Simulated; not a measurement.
# SrGaHTa, a composed functional: a self-consistent calculation at fixed positions

Program: an electronic-structure code (development build), plane waves with its own PAW datasets. The cell is a known structure type with other elements put in, then strained and with its atoms displaced. It was generated, and needn't be a real material.

## Input

Lengths are in Å, energies in eV and positions fractional. Keys for the starting density, mixing and convergence are left out.

```yaml
crystal:
  lattice:
    - [2.103313, 3.651438, 0.005116]
    - [-2.110857, 3.655793, 0.016532]
    - [-0.013636, 0.014929, 5.04003]
  atoms:
    - { symbol: Sr, position: [0.004188, 0.995349, 0.048153] }
    - { symbol: Ga, position: [0.629213, 0.667742, 0.552168] }
    - { symbol: H, position: [0.648629, 0.667936, 0.928653] }
    - { symbol: Ta, position: [0.300164, 0.351254, 0.415743] }
kpoints:
  mp_grid: { grid: [5, 5, 4], shift: [0.5, 0.5, 0.5] }
magnetization:
  spin_polarized: false
scf:
  occupations: { method: fermi_dirac, width: 0.0713 }
  lower_state_search: "off"
hamiltonian:
  pseudopotentials: { kind: paw }
  xc: { exchange: r2scan, correlation: pbe }
basis:
  ecutwfc: 500
```

## Result

- Free energy: -17299.3178 eV per cell, -4324.8295 eV per atom (its zero depends on the PAW datasets)
- Energy extrapolated to zero smearing: -17299.3010 eV per cell
- Valence electrons: 37
- k-points at the start of the run: 50
- Spin: not polarised

Electrons near each atom are the smooth valence density's integral over a sphere (radii in Å: Sr 1.40, Ga 1.40, H 0.66, Ta 1.40). The spheres may overlap, only waves up to 11 Å⁻¹ are summed, and the values aren't ionic charges.

| Atom | Electrons |
|---|---|
| Sr 1 | 8.14 |
| Ga 2 | 12.54 |
| H 3 | 0.63 |
| Ta 4 | 11.22 |

Long-wave Fourier components of the smooth valence density, as its integral over the cell times exp(-iG·r), in electrons:

| h k l | d, Å | Re | Im |
|---|---|---|---|
| 0 0 1 | 5.040 | -11.6 | -3.14 |
| 0 1 0 | 3.654 | -4.49 | 3.18 |
| 1 1 0 | 3.654 | -2.22 | -3.83 |
| 1 0 0 | 3.647 | -4.24 | 0.19 |
| 0 1 1 | 2.969 | 6.17 | -3.35 |
| 1 1 1 | 2.966 | 15.5 | 2.75 |
| 1 0 -1 | 2.957 | 17.0 | 1.90 |
| 1 0 1 | 2.952 | 6.06 | -3.10 |
| 1 1 -1 | 2.950 | 4.02 | 3.59 |
| 0 1 -1 | 2.947 | 16.8 | -1.39 |
| 0 0 2 | 2.520 | 12.8 | -2.11 |
| 1 2 0 | 2.111 | 14.1 | 1.65 |
| 1 -1 0 | 2.107 | 13.8 | 2.87 |
| 2 1 0 | 2.107 | 13.3 | 4.41 |

This state isn't known to be the ground state.
